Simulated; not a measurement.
# Sr2O6Ti2, PBE +U: a self-consistent calculation at fixed positions

Program: an electronic-structure code (development build), plane waves with its own PAW datasets. The cell matches entry 2310687 of the Crystallography Open Database, at 1.000 times its volume per atom.

## Input

Lengths are in Å, energies in eV and positions fractional. Keys for the starting density, mixing and convergence are left out.

```yaml
crystal:
  lattice:
    - [-2.75538224, 2.75538224, 3.89783341]
    - [2.75538224, -2.75538224, 3.89783341]
    - [2.75538224, 2.75538224, -3.89783341]
  atoms:
    - { symbol: Sr, position: [0.75, 0.25, 0.5] }
    - { symbol: Sr, position: [0.25, 0.75, 0.5] }
    - { symbol: O, position: [0.25, 0.25, 0.0] }
    - { symbol: O, position: [0.75, 0.75, 0.0] }
    - { symbol: Ti, position: [0.0, 0.0, 0.0] }
    - { symbol: Ti, position: [0.5, 0.5, 0.0] }
    - { symbol: O, position: [0.7451, 0.2451, 0.9902] }
    - { symbol: O, position: [0.2451, 0.2549, 0.5] }
    - { symbol: O, position: [0.2549, 0.7549, 0.0098] }
    - { symbol: O, position: [0.7549, 0.7451, 0.5] }
kpoints:
  mp_grid: { grid: [4, 4, 5], shift: [0.0, 0.0, 0.0] }
magnetization:
  spin_polarized: false
scf:
  occupations: { method: fermi_dirac }
hamiltonian:
  pseudopotentials: { kind: paw }
  xc: pbe
  hubbard:
    projectors: all-electron-ortho-atomic
    sites: [{ species: Ti, l: d, u_eff: 6.24 }]
basis:
  ecutwfc: 420
```

## Result

- Free energy: -15498.1922 eV per cell, -1549.8192 eV per atom (its zero depends on the PAW datasets)
- Energy extrapolated to zero smearing: -15498.1922 eV per cell
- Valence electrons: 80
- k-points at the start of the run: 27
- Spin: not polarised

Electrons near each atom are the smooth valence density's integral over a sphere (radii in Å: Sr 1.40, O 0.95, Ti 1.40). The spheres may overlap, only waves up to 11 Å⁻¹ are summed, and the values aren't ionic charges.

| Atom | Electrons |
|---|---|
| Sr 1 | 8.07 |
| Sr 2 | 8.07 |
| O 3 | 5.78 |
| O 4 | 5.78 |
| Ti 5 | 11.96 |
| Ti 6 | 11.96 |
| O 7 | 5.78 |
| O 8 | 5.78 |
| O 9 | 5.78 |
| O 10 | 5.78 |

Eigenvalues of the Hubbard occupation matrices (for one spin):

- Ti 5 3d: 0.16 0.16 0.16 0.30 0.30
- Ti 6 3d: 0.16 0.16 0.16 0.30 0.30

Long-wave Fourier components of the smooth valence density, as its integral over the cell times exp(-iG·r), in electrons:

| h k l | d, Å | Re | Im |
|---|---|---|---|
| 1 1 -1 | 3.898 | 15.0 | 0.00 |
| 0 0 1 | 3.897 | 15.0 | 0.00 |
| 1 -1 0 | 3.897 | 15.0 | 0.00 |
| 0 2 -1 | 2.756 | 12.9 | 0.00 |
| 1 1 0 | 2.756 | 12.9 | 0.00 |
| 1 1 -2 | 2.756 | 12.9 | 0.00 |
| 2 0 -1 | 2.756 | 12.9 | 0.00 |
| 1 -1 1 | 2.755 | 12.9 | 0.00 |
| 1 -1 -1 | 2.755 | 12.9 | 0.00 |
| 0 1 1 | 2.350 | 0.92 | 0.00 |
| 0 1 -2 | 2.350 | -0.92 | 0.00 |
| 1 0 1 | 2.350 | -0.92 | 0.00 |
| 1 0 -2 | 2.350 | 0.92 | 0.00 |
| 1 -2 0 | 2.350 | -0.92 | 0.00 |

This state isn't known to be the ground state.
